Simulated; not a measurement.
# O2Cl2Ti2, revPBE0: a self-consistent calculation at fixed positions

Program: an electronic-structure code (development build), plane waves with its own PAW datasets. The cell is strained, with displaced atoms. It was generated, and needn't be a real material.

## Input

Lengths are in Å, energies in eV and positions fractional. Keys for the starting density, mixing and convergence are left out.

```yaml
crystal:
  lattice:
    - [3.810202, 0.074163, -0.020239]
    - [0.065838, 3.38249, -0.159511]
    - [-0.043006, -0.381811, 7.866394]
  atoms:
    - { symbol: O, position: [0.789528, 0.740652, 0.947434], spin: 0.0 }
    - { symbol: O, position: [0.234652, 0.251391, 0.054168], spin: 0.0 }
    - { symbol: Cl, position: [0.247146, 0.22439, 0.659422], spin: 0.0 }
    - { symbol: Cl, position: [0.752928, 0.736107, 0.32863], spin: 0.0 }
    - { symbol: Ti, position: [0.262436, 0.769002, 0.878678], spin: 1.0 }
    - { symbol: Ti, position: [0.726838, 0.25485, 0.116035], spin: 1.0 }
kpoints:
  mp_grid: { grid: [5, 5, 3], shift: [0, 0, 0] }
magnetization:
  spin_polarized: true
scf:
  occupations: { method: fermi_dirac }
hamiltonian:
  pseudopotentials: { kind: paw }
  xc: revpbe0
basis:
  ecutwfc: 420
```

## Result

- Free energy: -8314.2396 eV per cell, -1385.7066 eV per atom (its zero depends on the PAW datasets)
- Energy extrapolated to zero smearing: -8314.2396 eV per cell
- Valence electrons: 50
- k-points at the start of the run: 38
- Spin: collinear
- Total spin moment of the cell: about 2.0 μB

Electrons near each atom are the smooth valence density's integral over a sphere (radii in Å: O 0.95, Cl 1.28, Ti 1.40). The spheres may overlap, only waves up to 11 Å⁻¹ are summed, and the values aren't ionic charges. The spin moments are the program's own, from other spheres that don't overlap.

| Atom | Electrons | Spin moment, μB |
|---|---|---|
| O 1 | 5.83 | -0.01 |
| O 2 | 5.83 | 0.00 |
| Cl 3 | 6.31 | 0.01 |
| Cl 4 | 6.35 | 0.01 |
| Ti 5 | 11.29 | 0.67 |
| Ti 6 | 11.38 | 0.68 |

Long-wave Fourier components of the smooth valence density, as its integral over the cell times exp(-iG·r), in electrons:

| h k l | d, Å | Re | Im |
|---|---|---|---|
| 0 0 1 | 7.840 | 20.4 | -0.04 |
| 0 0 2 | 3.920 | 4.81 | -0.40 |
| 1 0 0 | 3.808 | 0.04 | -0.19 |
| 1 0 -1 | 3.436 | -14.5 | -0.29 |
| 1 0 1 | 3.414 | 14.9 | 0.89 |
| 0 1 0 | 3.369 | 0.63 | -0.04 |
| 0 1 -1 | 3.208 | 6.63 | -1.52 |
| 0 1 1 | 2.994 | -6.50 | 1.45 |
| 1 0 -2 | 2.742 | -1.92 | -0.84 |
| 1 0 2 | 2.720 | 3.80 | 0.85 |
| 0 1 -2 | 2.684 | 23.1 | -0.99 |
| 0 0 3 | 2.613 | 2.14 | 0.18 |
| 1 1 0 | 2.572 | -0.87 | -0.79 |
| 1 1 -1 | 2.503 | 2.98 | 0.08 |

This state isn't known to be the ground state. A hybrid can settle in a wrong state on a partly filled d or f shell, so these values are doubtful.
